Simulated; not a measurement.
# BaSbHSn, r2SCAN: a self-consistent calculation at fixed positions

Program: an electronic-structure code (development build), plane waves with its own PAW datasets. The cell is a known structure type with other elements put in, then strained and with its atoms displaced. It was generated, and needn't be a real material.

## Input

Lengths are in Å, energies in eV and positions fractional. Keys for the starting density, mixing and convergence are left out.

```yaml
crystal:
  lattice:
    - [4.791377, -0.017306, 0.048762]
    - [-2.410676, 4.127137, -0.016628]
    - [0.056666, 0.010404, 5.576862]
  atoms:
    - { symbol: Ba, position: [0.995186, 0.021663, 0.010788] }
    - { symbol: Sb, position: [0.718037, 0.345154, 0.561942] }
    - { symbol: H, position: [0.656365, 0.341515, 0.890777] }
    - { symbol: Sn, position: [0.368006, 0.696803, 0.417794] }
kpoints:
  mp_grid: { grid: [4, 5, 3], shift: [0.0, 0.0, 0.5] }
magnetization:
  spin_polarized: false
scf:
  occupations: { method: gaussian, width: 0.0294 }
  lower_state_search: "off"
hamiltonian:
  pseudopotentials: { kind: paw }
  xc: r2scan
basis:
  ecutwfc: 500
```

## Result

- Free energy: -18518.9285 eV per cell, -4629.7321 eV per atom (its zero depends on the PAW datasets)
- Energy extrapolated to zero smearing: -18518.9279 eV per cell
- Valence electrons: 40
- k-points at the start of the run: 31
- Spin: not polarised

Electrons near each atom are the smooth valence density's integral over a sphere (radii in Å: Ba 1.40, Sb 1.40, H 0.66, Sn 1.40). The spheres may overlap, only waves up to 11 Å⁻¹ are summed, and the values aren't ionic charges.

| Atom | Electrons |
|---|---|
| Ba 1 | 7.35 |
| Sb 2 | 13.21 |
| H 3 | 0.65 |
| Sn 4 | 12.31 |

Long-wave Fourier components of the smooth valence density, as its integral over the cell times exp(-iG·r), in electrons:

| h k l | d, Å | Re | Im |
|---|---|---|---|
| 0 0 1 | 5.576 | -14.2 | -0.96 |
| 1 -1 0 | 4.154 | -7.69 | 1.24 |
| 1 0 0 | 4.128 | -4.30 | 4.12 |
| 0 1 0 | 4.118 | -4.78 | -0.88 |
| 1 -1 1 | 3.357 | 20.6 | -1.18 |
| 1 0 1 | 3.349 | 3.52 | -0.66 |
| 0 1 1 | 3.319 | 18.6 | -2.06 |
| 0 1 -1 | 3.307 | 3.65 | 0.12 |
| 1 -1 -1 | 3.307 | 6.61 | 0.58 |
| 1 0 -1 | 3.287 | 17.6 | -4.13 |
| 0 0 2 | 2.788 | 12.9 | 0.78 |
| 2 -1 0 | 2.395 | 14.9 | -4.97 |
| 1 -2 0 | 2.390 | 15.9 | 0.49 |
| 1 1 0 | 2.375 | 15.0 | -5.51 |

This state isn't known to be the ground state.
